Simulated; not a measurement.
# Ho2Br2O2, PBE0: a self-consistent calculation at fixed positions

Program: an electronic-structure code (development build), plane waves with its own PAW datasets. The cell is a known structure type with other elements put in, at an estimated volume. It was generated, and needn't be a real material.

## Input

Lengths are in Å, energies in eV and positions fractional. Keys for the starting density, mixing and convergence are left out.

```yaml
crystal:
  lattice:
    - [3.798967, 0.0, 0.0]
    - [0.0, 3.798967, 0.0]
    - [0.0, 0.0, 8.430263]
  atoms:
    - { symbol: Ho, position: [0.75, 0.75, 0.36724], spin: -4.0 }
    - { symbol: Ho, position: [0.25, 0.25, 0.63276], spin: 4.0 }
    - { symbol: Br, position: [0.25, 0.25, 0.1718] }
    - { symbol: Br, position: [0.75, 0.75, 0.8282] }
    - { symbol: O, position: [0.75, 0.25, 0.5] }
    - { symbol: O, position: [0.25, 0.75, 0.5] }
kpoints:
  mp_grid: { grid: [3, 3, 1], shift: [0, 0, 0] }
magnetization:
  spin_polarized: true
scf:
  occupations: { method: gaussian, width: 0.0768 }
hamiltonian:
  pseudopotentials: { kind: paw }
  xc: pbe0
basis:
  ecutwfc: 420
```

## Result

The hybrid ran on the mesh above. Its free energy and density were then corrected to a 5×5×2 mesh, by adding the change that a PBE run showed between the two meshes.

- Free energy: -29353.7039 eV per cell, -4892.2840 eV per atom (its zero depends on the PAW datasets)
- Valence electrons: 68
- Spin: collinear
- Total spin moment of the cell: about 0.0 μB

Electrons near each atom are the smooth valence density's integral over a sphere (radii in Å: Ho 1.40, Br 1.40, O 0.95). The spheres may overlap, only waves up to 11 Å⁻¹ are summed, and the values aren't ionic charges. The spin moments are the program's own, from other spheres that don't overlap.

| Atom | Electrons | Spin moment, μB |
|---|---|---|
| Ho 1 | 18.90 | -3.95 |
| Ho 2 | 18.90 | 3.95 |
| Br 3 | 6.14 | 0.01 |
| Br 4 | 6.14 | -0.01 |
| O 5 | 5.85 | 0.00 |
| O 6 | 5.85 | 0.00 |

Long-wave Fourier components of the smooth valence density, as its integral over the cell times exp(-iG·r), in electrons:

| h k l | d, Å | Re | Im |
|---|---|---|---|
| 0 0 1 | 8.430 | -31.9 | 0.00 |
| 0 0 2 | 4.215 | 2.66 | 0.00 |
| 0 1 1 | 3.463 | 15.2 | 0.00 |
| 0 1 -1 | 3.463 | -15.2 | 0.00 |
| 1 0 1 | 3.463 | 15.2 | 0.00 |
| 1 0 -1 | 3.463 | -15.2 | 0.00 |
| 0 1 2 | 2.822 | -29.8 | 0.00 |
| 0 1 -2 | 2.822 | 29.8 | 0.00 |
| 1 0 2 | 2.822 | -29.8 | 0.00 |
| 1 0 -2 | 2.822 | 29.8 | 0.00 |
| 0 0 3 | 2.810 | 6.93 | 0.00 |
| 1 1 0 | 2.686 | -20.7 | 0.00 |
| 1 -1 0 | 2.686 | 20.7 | 0.00 |
| 1 1 1 | 2.559 | 5.97 | 0.00 |

This state isn't known to be the ground state. A hybrid can settle in a wrong state on a partly filled d or f shell, so these values are doubtful.
